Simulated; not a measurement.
# La3F9, PBE: a self-consistent calculation at fixed positions

Program: an electronic-structure code (development build), plane waves with its own PAW datasets. The cell is a known structure type with other elements put in, at an estimated volume. It was generated, and needn't be a real material.

## Input

Lengths are in Å, energies in eV and positions fractional. Keys for the starting density, mixing and convergence are left out.

```yaml
crystal:
  lattice:
    - [5.88413, 0.0, 0.0]
    - [0.0, 5.88413, 0.0]
    - [0.0, 0.0, 5.88413]
  atoms:
    - { symbol: La, position: [0.5, 0.5, 0.0] }
    - { symbol: La, position: [0.0, 0.5, 0.5] }
    - { symbol: La, position: [0.5, 0.0, 0.5] }
    - { symbol: F, position: [0.5, 0.5, 0.5] }
    - { symbol: F, position: [0.25, 0.25, 0.25] }
    - { symbol: F, position: [0.75, 0.25, 0.25] }
    - { symbol: F, position: [0.75, 0.75, 0.25] }
    - { symbol: F, position: [0.25, 0.75, 0.25] }
    - { symbol: F, position: [0.25, 0.75, 0.75] }
    - { symbol: F, position: [0.75, 0.75, 0.75] }
    - { symbol: F, position: [0.75, 0.25, 0.75] }
    - { symbol: F, position: [0.25, 0.25, 0.75] }
kpoints:
  mp_grid: { grid: [3, 3, 3], shift: [0.0, 0.0, 0.0] }
magnetization:
  spin_polarized: false
scf:
  occupations: { method: tetrahedron }
  lower_state_search: "off"
hamiltonian:
  pseudopotentials: { kind: paw }
  xc: pbe
basis:
  ecutwfc: 420
```

## Result

- Free energy: -26048.1786 eV per cell, -2170.6816 eV per atom (its zero depends on the PAW datasets)
- Valence electrons: 96
- k-points at the start of the run: 4
- Spin: not polarised

Electrons near each atom are the smooth valence density's integral over a sphere (radii in Å: La 1.40, F 0.96). The spheres may overlap, only waves up to 11 Å⁻¹ are summed, and the values aren't ionic charges.

| Atom | Electrons |
|---|---|
| La 1 | 8.00 |
| La 2 | 8.00 |
| La 3 | 8.00 |
| F 4 | 6.69 |
| F 5 | 6.69 |
| F 6 | 6.69 |
| F 7 | 6.69 |
| F 8 | 6.69 |
| F 9 | 6.69 |
| F 10 | 6.69 |
| F 11 | 6.69 |
| F 12 | 6.69 |

Long-wave Fourier components of the smooth valence density, as the integral over the cell of the density times exp(-iG·r), in electrons:

| h k l | d, Å | Re | Im |
|---|---|---|---|
| 0 0 1 | 5.884 | -14.5 | 0.00 |
| 0 1 0 | 5.884 | -14.5 | 0.00 |
| 1 0 0 | 5.884 | -14.5 | 0.00 |
| 0 1 1 | 4.161 | 0.49 | 0.00 |
| 0 1 -1 | 4.161 | 0.49 | 0.00 |
| 1 0 1 | 4.161 | 0.49 | 0.00 |
| 1 0 -1 | 4.161 | 0.49 | 0.00 |
| 1 1 0 | 4.161 | 0.49 | 0.00 |
| 1 -1 0 | 4.161 | 0.49 | 0.00 |
| 1 1 1 | 3.397 | 8.69 | 0.00 |
| 1 1 -1 | 3.397 | 8.69 | 0.00 |
| 1 -1 1 | 3.397 | 8.69 | 0.00 |
| 1 -1 -1 | 3.397 | 8.69 | 0.00 |
| 0 0 2 | 2.942 | -26.7 | 0.00 |

This state isn't known to be the ground state.
